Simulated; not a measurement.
# Hf6, r2SCAN: a self-consistent calculation at fixed positions

Program: an electronic-structure code (development build), plane waves with its own PAW datasets. The cell is a slab in vacuum. It was generated, and needn't be a real material.

## Input

Lengths are in Å, energies in eV and positions fractional. Keys for the starting density, mixing and convergence are left out.

```yaml
crystal:
  lattice:
    - [3.106811, 0.0, 0.0]
    - [-1.4127, -5.743792, 0.0]
    - [0.0, 0.0, 19.510933]
  atoms:
    - { symbol: Hf, position: [0.664843, 0.537305, 0.37178] }
    - { symbol: Hf, position: [0.794761, 0.992439, 0.120964] }
    - { symbol: Hf, position: [0.187781, 0.756165, 0.260049] }
    - { symbol: Hf, position: [0.113001, 0.549991, 0.119238] }
    - { symbol: Hf, position: [0.497893, 0.288784, 0.236878] }
    - { symbol: Hf, position: [0.915175, 0.083075, 0.353086] }
kpoints:
  mp_grid: { grid: [6, 3, 1], shift: [0.5, 0.5, 0.0] }
magnetization:
  spin_polarized: false
scf:
  occupations: { method: fermi_dirac }
  lower_state_search: "off"
hamiltonian:
  pseudopotentials: { kind: paw }
  xc: r2scan
basis:
  ecutwfc: 500
```

## Result

- Free energy: -94393.7033 eV per cell, -15732.2839 eV per atom (its zero depends on the PAW datasets)
- Energy extrapolated to zero smearing: -94393.5622 eV per cell
- Valence electrons: 156
- k-points at the start of the run: 9
- Spin: not polarised

Electrons near each atom are the smooth valence density's integral over a sphere (radii in Å: Hf 1.40). The spheres may overlap, only waves up to 11 Å⁻¹ are summed, and the values aren't ionic charges.

| Atom | Electrons |
|---|---|
| Hf 1 | 24.03 |
| Hf 2 | 23.89 |
| Hf 3 | 24.09 |
| Hf 4 | 23.97 |
| Hf 5 | 24.07 |
| Hf 6 | 24.03 |

Long-wave Fourier components of the smooth valence density, as its integral over the cell times exp(-iG·r), in electrons:

| h k l | d, Å | Re | Im |
|---|---|---|---|
| 0 0 1 | 19.511 | 4.63 | -125 |
| 0 0 2 | 9.755 | -54.0 | -1.81 |
| 0 0 3 | 6.504 | 8.14 | -14.1 |
| 0 1 0 | 5.744 | -5.95 | 2.75 |
| 0 1 1 | 5.510 | 4.48 | 9.88 |
| 0 1 -1 | 5.510 | 2.50 | 2.03 |
| 0 1 2 | 4.950 | 6.84 | -0.53 |
| 0 1 -2 | 4.950 | -7.31 | 5.70 |
| 0 0 4 | 4.878 | -42.0 | -17.1 |
| 0 1 3 | 4.305 | 6.26 | 0.59 |
| 0 1 -3 | 4.305 | -2.55 | -4.24 |
| 0 0 5 | 3.902 | -16.2 | 22.3 |
| 0 1 4 | 3.718 | 7.22 | -10.6 |
| 0 1 -4 | 3.718 | -7.58 | 6.17 |

This state isn't known to be the ground state.
